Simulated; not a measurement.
# Dy4Pb2Eu4, a composed functional: a self-consistent calculation at fixed positions

Program: an electronic-structure code (development build), plane waves with its own PAW datasets. The cell is a known structure type with other elements put in, at an estimated volume. It was generated, and needn't be a real material.

## Input

Lengths are in Å, energies in eV and positions fractional. Keys for the starting density, mixing and convergence are left out.

```yaml
crystal:
  lattice:
    - [8.497285, 0.0, 0.0]
    - [0.0, 8.497285, 0.0]
    - [0.0, 0.0, 4.009552]
  atoms:
    - { symbol: Dy, position: [0.1726, 0.6726, 0.5] }
    - { symbol: Dy, position: [0.3274, 0.1726, 0.5] }
    - { symbol: Dy, position: [0.8274, 0.3274, 0.5] }
    - { symbol: Dy, position: [0.6726, 0.8274, 0.5] }
    - { symbol: Pb, position: [0.0, 0.0, 0.0] }
    - { symbol: Pb, position: [0.5, 0.5, 0.0] }
    - { symbol: Eu, position: [0.3741, 0.8741, 0.0] }
    - { symbol: Eu, position: [0.1259, 0.3741, 0.0] }
    - { symbol: Eu, position: [0.6259, 0.1259, 0.0] }
    - { symbol: Eu, position: [0.8741, 0.6259, 0.0] }
kpoints:
  mp_grid: { grid: [2, 2, 5], shift: [0.5, 0.5, 0.5] }
magnetization:
  spin_polarized: false
scf:
  occupations: { method: fermi_dirac }
hamiltonian:
  pseudopotentials: { kind: paw }
  xc: { exchange: r2scan, correlation: pbe }
basis:
  ecutwfc: 500
```

## Result

- Free energy: -101371.5889 eV per cell, -10137.1589 eV per atom (its zero depends on the PAW datasets)
- Energy extrapolated to zero smearing: -101370.7972 eV per cell
- Valence electrons: 176
- k-points at the start of the run: 10 (the crystal's symmetry wasn't imposed)
- Spin: not polarised

Electrons near each atom are the smooth valence density's integral over a sphere (radii in Å: Dy 1.40, Pb 1.40, Eu 1.40). The spheres may overlap, only waves up to 11 Å⁻¹ are summed, and the values aren't ionic charges.

| Atom | Electrons |
|---|---|
| Dy 1 | 17.90 |
| Dy 2 | 17.90 |
| Dy 3 | 17.90 |
| Dy 4 | 17.90 |
| Pb 5 | 12.04 |
| Pb 6 | 12.04 |
| Eu 7 | 14.93 |
| Eu 8 | 14.93 |
| Eu 9 | 14.93 |
| Eu 10 | 14.93 |

Long-wave Fourier components of the smooth valence density, as its integral over the cell times exp(-iG·r), in electrons:

| h k l | d, Å | Re | Im |
|---|---|---|---|
| 1 1 0 | 6.008 | -20.1 | 0.00 |
| 1 -1 0 | 6.008 | -20.1 | 0.00 |
| 0 2 0 | 4.249 | -14.9 | 0.00 |
| 2 0 0 | 4.249 | -14.9 | 0.00 |
| 0 0 1 | 4.010 | 7.21 | 0.00 |
| 1 2 0 | 3.800 | -9.92 | 0.00 |
| 1 -2 0 | 3.800 | 9.92 | 0.00 |
| 2 1 0 | 3.800 | 9.92 | 0.00 |
| 2 -1 0 | 3.800 | -9.92 | 0.00 |
| 1 0 1 | 3.626 | 0.02 | 0.00 |
| 1 0 -1 | 3.626 | -0.02 | 0.00 |
| 1 1 1 | 3.335 | 7.86 | 0.00 |
| 1 1 -1 | 3.335 | 7.83 | 0.00 |
| 1 -1 1 | 3.335 | 7.83 | 0.00 |

This state isn't known to be the ground state.
